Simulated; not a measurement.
# V2H4Mo, PBEsol +U: a self-consistent calculation at fixed positions

Program: an electronic-structure code (development build), plane waves with its own PAW datasets. The cell is a crystal's, with a point defect. It was generated, and needn't be a real material.

## Input

Lengths are in Å, energies in eV and positions fractional. Keys for the starting density, mixing and convergence are left out.

```yaml
crystal:
  lattice:
    - [-4.477974, 2.317365, 2.400962]
    - [2.265723, 0.093344, 2.36109]
    - [2.310828, 2.412807, 0.04824]
  atoms:
    - { symbol: V, position: [0.005684, 0.970536, 0.019547], spin: 2, spin_axis: [0.69161, 0.72213, 0.01444] }
    - { symbol: V, position: [0.485438, 0.476237, 0.54524], spin: -2, spin_axis: [0.69161, 0.72213, 0.01444] }
    - { symbol: H, position: [0.134391, 0.334538, 0.426699] }
    - { symbol: H, position: [0.62864, 0.86137, 0.889914] }
    - { symbol: H, position: [0.385803, 0.157838, 0.123817] }
    - { symbol: H, position: [0.880515, 0.632551, 0.612127] }
    - { symbol: Mo, position: [0.733713, 0.327113, 0.215481], spin: 2, spin_axis: [0.69161, 0.72213, 0.01444] }
kpoints:
  mp_grid: { grid: [4, 6, 6], shift: [0.5, 0.0, 0.0] }
magnetization:
  noncollinear: true
  spin_orbit: false
scf:
  occupations: { method: fermi_dirac }
hamiltonian:
  pseudopotentials: { kind: paw }
  xc: pbesol
  hubbard:
    projectors: all-electron-ortho-atomic
    sites: [{ species: V, l: d, u_eff: 1.83 }]
total_charge: -1
basis:
  ecutwfc: 420
```

## Result

- Free energy: -10705.5013 eV per cell, -1529.3573 eV per atom (its zero depends on the PAW datasets)
- Energy extrapolated to zero smearing: -10705.4455 eV per cell
- Valence electrons: 45
- k-points at the start of the run: 144
- Spin: spinor wavefunctions
- Total spin moment of the cell: about (1.3, 1.3, 0.0) μB

Electrons near each atom are the smooth valence density's integral over a sphere (radii in Å: V 1.40, H 0.66, Mo 1.40). The spheres may overlap, only waves up to 11 Å⁻¹ are summed, and the values aren't ionic charges. The spin moments are the program's own, under a smooth weight round each atom that overlaps its neighbours', so an atom can show some of a neighbour's spin and they needn't add up to the total.

| Atom | Electrons | Spin moment (x, y, z), μB |
|---|---|---|
| V 1 | 13.13 | 0.62, 0.64, 0.01 |
| V 2 | 13.37 | 0.56, 0.58, 0.01 |
| H 3 | 0.70 | 0.13, 0.14, 0.00 |
| H 4 | 0.79 | 0.09, 0.09, 0.00 |
| H 5 | 0.74 | 0.12, 0.13, 0.00 |
| H 6 | 0.73 | 0.10, 0.10, 0.00 |
| Mo 7 | 14.29 | -0.04, -0.04, 0.00 |

Eigenvalues of the Hubbard occupation matrices (spin and orbital together):

- V 1 3d: 0.23 0.28 0.30 0.35 0.39 0.42 0.44 0.47 0.73 0.76
- V 2 3d: 0.26 0.28 0.31 0.38 0.39 0.41 0.46 0.46 0.71 0.72

Long-wave Fourier components of the smooth valence density, as its integral over the cell times exp(-iG·r), in electrons:

| h k l | d, Å | Re | Im |
|---|---|---|---|
| 1 0 0 | 5.365 | -1.19 | 10.1 |
| 0 0 1 | 2.840 | 1.79 | -5.86 |
| 0 1 0 | 2.794 | -3.56 | -6.29 |
| 1 -1 -1 | 2.789 | 2.92 | -9.30 |
| 0 1 1 | 2.760 | 8.77 | 1.38 |
| 1 0 -1 | 2.688 | 7.66 | 4.37 |
| 2 0 0 | 2.682 | 8.55 | -0.58 |
| 1 -1 0 | 2.618 | 9.70 | -5.96 |
| 1 0 1 | 2.363 | 17.1 | -0.29 |
| 1 1 0 | 2.358 | 16.9 | 0.56 |
| 2 -1 -1 | 2.262 | 15.7 | 3.79 |
| 1 1 1 | 2.217 | -0.75 | -4.62 |
| 2 0 -1 | 2.121 | 0.47 | -7.19 |
| 2 -1 0 | 2.071 | 2.89 | -5.34 |

This state isn't known to be the ground state.
